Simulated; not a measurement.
# Ga4Se4, a composed functional: a self-consistent calculation at fixed positions

Program: an electronic-structure code (development build), plane waves with its own PAW datasets. The cell is strained, with displaced atoms. It was generated, and needn't be a real material.

## Input

Lengths are in Å, energies in eV and positions fractional. Keys for the starting density, mixing and convergence are left out.

```yaml
crystal:
  lattice:
    - [1.963069, 3.252373, 0.039326]
    - [-1.957481, 3.249146, -0.016671]
    - [0.238152, 0.055629, 16.418422]
  atoms:
    - { symbol: Ga, position: [0.004936, 0.012656, 0.073923] }
    - { symbol: Ga, position: [0.977644, 0.998304, 0.920817] }
    - { symbol: Se, position: [0.330635, 0.334719, 0.643875] }
    - { symbol: Se, position: [0.318792, 0.336091, 0.350464] }
    - { symbol: Se, position: [0.671191, 0.689917, 0.150845] }
    - { symbol: Se, position: [0.67868, 0.653953, 0.84937] }
    - { symbol: Ga, position: [0.695089, 0.663031, 0.575026] }
    - { symbol: Ga, position: [0.642441, 0.675509, 0.424291] }
kpoints:
  mp_grid: { grid: [5, 5, 2], shift: [0.0, 0.0, 0.0] }
magnetization:
  spin_polarized: false
scf:
  occupations: { method: fermi_dirac, width: 0.081 }
  lower_state_search: "off"
hamiltonian:
  pseudopotentials: { kind: paw }
  xc: { exchange: r2scan, correlation: pbesol }
basis:
  ecutwfc: 500
```

## Result

- Free energy: -37123.4412 eV per cell, -4640.4301 eV per atom (its zero depends on the PAW datasets)
- Energy extrapolated to zero smearing: -37123.4412 eV per cell
- Valence electrons: 116
- k-points at the start of the run: 26
- Spin: not polarised

Electrons near each atom are the smooth valence density's integral over a sphere (radii in Å: Ga 1.40, Se 1.40). The spheres may overlap, only waves up to 11 Å⁻¹ are summed, and the values aren't ionic charges.

| Atom | Electrons |
|---|---|
| Ga 1 | 11.95 |
| Ga 2 | 12.01 |
| Se 3 | 15.11 |
| Se 4 | 15.08 |
| Se 5 | 15.05 |
| Se 6 | 15.09 |
| Ga 7 | 12.05 |
| Ga 8 | 12.00 |

Long-wave Fourier components of the smooth valence density, as its integral over the cell times exp(-iG·r), in electrons:

| h k l | d, Å | Re | Im |
|---|---|---|---|
| 0 0 1 | 16.413 | -0.73 | -0.04 |
| 0 0 2 | 8.207 | 10.4 | 0.24 |
| 0 0 3 | 5.471 | -1.27 | 1.54 |
| 0 0 4 | 4.103 | -55.8 | -2.02 |
| 1 0 0 | 3.359 | -11.4 | 17.6 |
| 0 1 0 | 3.354 | -13.1 | 16.5 |
| 1 0 1 | 3.309 | 23.1 | 12.3 |
| 0 1 -1 | 3.300 | 25.3 | 10.2 |
| 0 0 5 | 3.283 | 2.44 | -0.75 |
| 0 1 1 | 3.273 | 26.5 | 6.86 |
| 1 0 -1 | 3.273 | 27.3 | 9.46 |
| 1 1 0 | 3.251 | -16.5 | -15.0 |
| 1 1 1 | 3.193 | 24.1 | -6.78 |
| 1 1 -1 | 3.185 | 25.9 | -9.43 |

This state isn't known to be the ground state.
